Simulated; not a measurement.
# Ir3PrB2, PBE: a self-consistent calculation at fixed positions

Program: an electronic-structure code (development build), plane waves with its own PAW datasets. The cell is strained, with displaced atoms. It was generated, and needn't be a real material.

## Input

Lengths are in Å, energies in eV and positions fractional. Keys for the starting density, mixing and convergence are left out.

```yaml
crystal:
  lattice:
    - [2.745979, 4.843116, -0.019206]
    - [-2.704926, 4.819414, -0.036448]
    - [0.00971, -0.018094, 3.093385]
  atoms:
    - { symbol: Ir, position: [0.494994, 0.508005, 0.460072] }
    - { symbol: Ir, position: [0.490863, 0.024314, 0.507588] }
    - { symbol: Ir, position: [0.014382, 0.459253, 0.499357] }
    - { symbol: Pr, position: [0.984573, 0.005261, 0.978911] }
    - { symbol: B, position: [0.325439, 0.350384, 0.988869] }
    - { symbol: B, position: [0.692974, 0.673159, 0.925062] }
kpoints:
  mp_grid: { grid: [4, 4, 6], shift: [0.0, 0.0, 0.5] }
magnetization:
  spin_polarized: false
scf:
  occupations: { method: fermi_dirac }
  lower_state_search: "off"
hamiltonian:
  pseudopotentials: { kind: paw }
  xc: pbe
basis:
  ecutwfc: 420
```

## Result

- Free energy: -43055.0188 eV per cell, -7175.8365 eV per atom (its zero depends on the PAW datasets)
- Energy extrapolated to zero smearing: -43054.8183 eV per cell
- Valence electrons: 70
- k-points at the start of the run: 48
- Spin: not polarised

Electrons near each atom are the smooth valence density's integral over a sphere (radii in Å: Ir 1.40, Pr 1.40, B 1.15). The spheres may overlap, only waves up to 11 Å⁻¹ are summed, and the values aren't ionic charges.

| Atom | Electrons |
|---|---|
| Ir 1 | 16.23 |
| Ir 2 | 16.39 |
| Ir 3 | 16.49 |
| Pr 4 | 10.58 |
| B 5 | 3.33 |
| B 6 | 3.13 |

Long-wave Fourier components of the smooth valence density, as the integral over the cell of the density times exp(-iG·r), in electrons:

| h k l | d, Å | Re | Im |
|---|---|---|---|
| 1 1 0 | 4.831 | -6.76 | -0.30 |
| 1 0 0 | 4.765 | -6.38 | -1.46 |
| 0 1 0 | 4.730 | -6.52 | -4.96 |
| 0 0 1 | 3.093 | -21.9 | -0.50 |
| 2 1 0 | 2.783 | -2.14 | -0.86 |
| 1 2 0 | 2.762 | -2.54 | 6.23 |
| 1 -1 0 | 2.725 | -1.43 | 2.58 |
| 1 1 -1 | 2.619 | 11.7 | 3.66 |
| 0 1 -1 | 2.602 | 11.5 | 0.01 |
| 1 0 -1 | 2.595 | 12.2 | -0.18 |
| 1 0 1 | 2.594 | 11.2 | 3.89 |
| 1 1 1 | 2.591 | 12.0 | -1.05 |
| 0 1 1 | 2.575 | 11.0 | 5.64 |
| 2 2 0 | 2.415 | 25.6 | 1.38 |

This state isn't known to be the ground state. Spin polarisation was switched off, and a magnetic state may lie much lower.
